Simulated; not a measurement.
# Ca2In4P4, Hartree-Fock: a self-consistent calculation at fixed positions

Program: an electronic-structure code (development build), plane waves with its own PAW datasets. The cell is strained, with displaced atoms. It was generated, and needn't be a real material.

## Input

Lengths are in Å, energies in eV and positions fractional. Keys for the starting density, mixing and convergence are left out.

```yaml
crystal:
  lattice:
    - [1.969447, 3.442914, 0.002798]
    - [-1.946861, 3.429874, -0.04321]
    - [0.199131, -0.100985, 16.836823]
  atoms:
    - { symbol: Ca, position: [0.974458, 0.0068, 0.503198] }
    - { symbol: Ca, position: [0.991575, 0.016902, 0.993477] }
    - { symbol: In, position: [0.678062, 0.652379, 0.327827] }
    - { symbol: In, position: [0.343212, 0.304727, 0.827716] }
    - { symbol: In, position: [0.668635, 0.650703, 0.171221] }
    - { symbol: In, position: [0.340837, 0.328176, 0.66871] }
    - { symbol: P, position: [0.330575, 0.320889, 0.391615] }
    - { symbol: P, position: [0.679672, 0.663132, 0.897644] }
    - { symbol: P, position: [0.320251, 0.338078, 0.102462] }
    - { symbol: P, position: [0.662014, 0.679461, 0.603905] }
kpoints:
  mp_grid: { grid: [3, 3, 1], shift: [0, 0, 0] }
magnetization:
  spin_polarized: false
scf:
  occupations: { method: fermi_dirac }
hamiltonian:
  pseudopotentials: { kind: paw }
  xc: hf
basis:
  ecutwfc: 420
```

## Result

The hybrid ran on the mesh above. Its free energy and density were then corrected to a 5×5×1 mesh, by adding the change that a PBE run showed between the two meshes.

- Free energy: -28732.0710 eV per cell, -2873.2071 eV per atom (its zero depends on the PAW datasets)
- Valence electrons: 92
- k-points at the start of the run: 5
- Spin: not polarised

Electrons near each atom are the smooth valence density's integral over a sphere (radii in Å: Ca 1.40, In 1.40, P 1.39). The spheres may overlap, only waves up to 11 Å⁻¹ are summed, and the values aren't ionic charges.

| Atom | Electrons |
|---|---|
| Ca 1 | 8.40 |
| Ca 2 | 8.42 |
| In 3 | 11.62 |
| In 4 | 11.55 |
| In 5 | 11.57 |
| In 6 | 11.60 |
| P 7 | 4.82 |
| P 8 | 4.83 |
| P 9 | 4.78 |
| P 10 | 4.86 |

Long-wave Fourier components of the smooth valence density, as the integral over the cell of the density times exp(-iG·r), in electrons:

| h k l | d, Å | Re | Im |
|---|---|---|---|
| 0 0 1 | 16.832 | -0.03 | 0.35 |
| 0 0 2 | 8.416 | -3.56 | 0.06 |
| 0 0 3 | 5.611 | 0.48 | 2.03 |
| 0 0 4 | 4.208 | -11.8 | -0.16 |
| 1 1 0 | 3.436 | -10.2 | -0.56 |
| 1 0 0 | 3.412 | -9.50 | 2.06 |
| 0 1 0 | 3.392 | -9.06 | -2.49 |
| 1 1 -1 | 3.375 | 20.4 | -0.68 |
| 0 0 5 | 3.366 | 0.36 | 1.79 |
| 1 1 1 | 3.359 | -20.5 | -2.36 |
| 1 0 1 | 3.354 | 20.2 | -1.38 |
| 0 1 -1 | 3.342 | -20.0 | -3.46 |
| 1 0 -1 | 3.334 | -19.8 | 0.31 |
| 0 1 1 | 3.308 | 20.2 | 2.48 |

This state isn't known to be the ground state.
